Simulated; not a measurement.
# Au5K, r2SCAN: a self-consistent calculation at fixed positions

Program: an electronic-structure code (development build), plane waves with its own PAW datasets. The cell is disordered. It was generated, and needn't be a real material.

## Input

Lengths are in Å, energies in eV and positions fractional. Keys for the starting density, mixing and convergence are left out.

```yaml
crystal:
  lattice:
    - [6.556985, 0.462548, 0.320177]
    - [-0.294753, 3.901995, -0.874972]
    - [-0.002982, 0.16785, 5.427362]
  atoms:
    - { symbol: Au, position: [0.464322, 0.857591, 0.238106] }
    - { symbol: Au, position: [0.423439, 0.264612, 0.902288] }
    - { symbol: Au, position: [0.76049, 0.400974, 0.257389] }
    - { symbol: Au, position: [0.260862, 0.684809, 0.637003] }
    - { symbol: Au, position: [0.05281, 0.944462, 0.29646] }
    - { symbol: K, position: [0.804025, 0.789947, 0.806431] }
kpoints:
  mp_grid: { grid: [3, 5, 4], shift: [0.0, 0.5, 0.5] }
magnetization:
  spin_polarized: false
scf:
  occupations: { method: fermi_dirac, width: 0.0429 }
  lower_state_search: "off"
hamiltonian:
  pseudopotentials: { kind: paw }
  xc: r2scan
basis:
  ecutwfc: 500
```

## Result

- Free energy: -67359.4493 eV per cell, -11226.5749 eV per atom (its zero depends on the PAW datasets)
- Energy extrapolated to zero smearing: -67359.4460 eV per cell
- Valence electrons: 104
- k-points at the start of the run: 30
- Spin: not polarised

Electrons near each atom are the smooth valence density's integral over a sphere (radii in Å: Au 1.40, K 1.40). The spheres may overlap, only waves up to 11 Å⁻¹ are summed, and the values aren't ionic charges.

| Atom | Electrons |
|---|---|
| Au 1 | 17.90 |
| Au 2 | 17.86 |
| Au 3 | 17.84 |
| Au 4 | 17.84 |
| Au 5 | 17.81 |
| K 6 | 7.93 |

Long-wave Fourier components of the smooth valence density, as the integral over the cell of the density times exp(-iG·r), in electrons:

| h k l | d, Å | Re | Im |
|---|---|---|---|
| 1 0 0 | 6.573 | -13.1 | -10.0 |
| 0 0 1 | 5.327 | 0.97 | -19.5 |
| 1 0 1 | 4.240 | 1.86 | 0.22 |
| 1 0 -1 | 4.044 | -30.1 | 12.6 |
| 0 1 0 | 3.938 | 5.27 | 12.5 |
| 0 1 -1 | 3.495 | 0.36 | -4.18 |
| 1 -1 0 | 3.387 | -7.16 | -15.5 |
| 1 1 0 | 3.369 | 16.7 | -2.94 |
| 2 0 0 | 3.286 | -0.68 | 14.8 |
| 1 -1 1 | 3.135 | 4.08 | -0.27 |
| 1 1 -1 | 3.040 | 15.9 | 17.5 |
| 0 1 1 | 2.916 | 0.47 | -25.6 |
| 2 0 1 | 2.859 | 0.33 | -5.84 |
| 2 0 -1 | 2.739 | 18.6 | 24.4 |

This state isn't known to be the ground state.
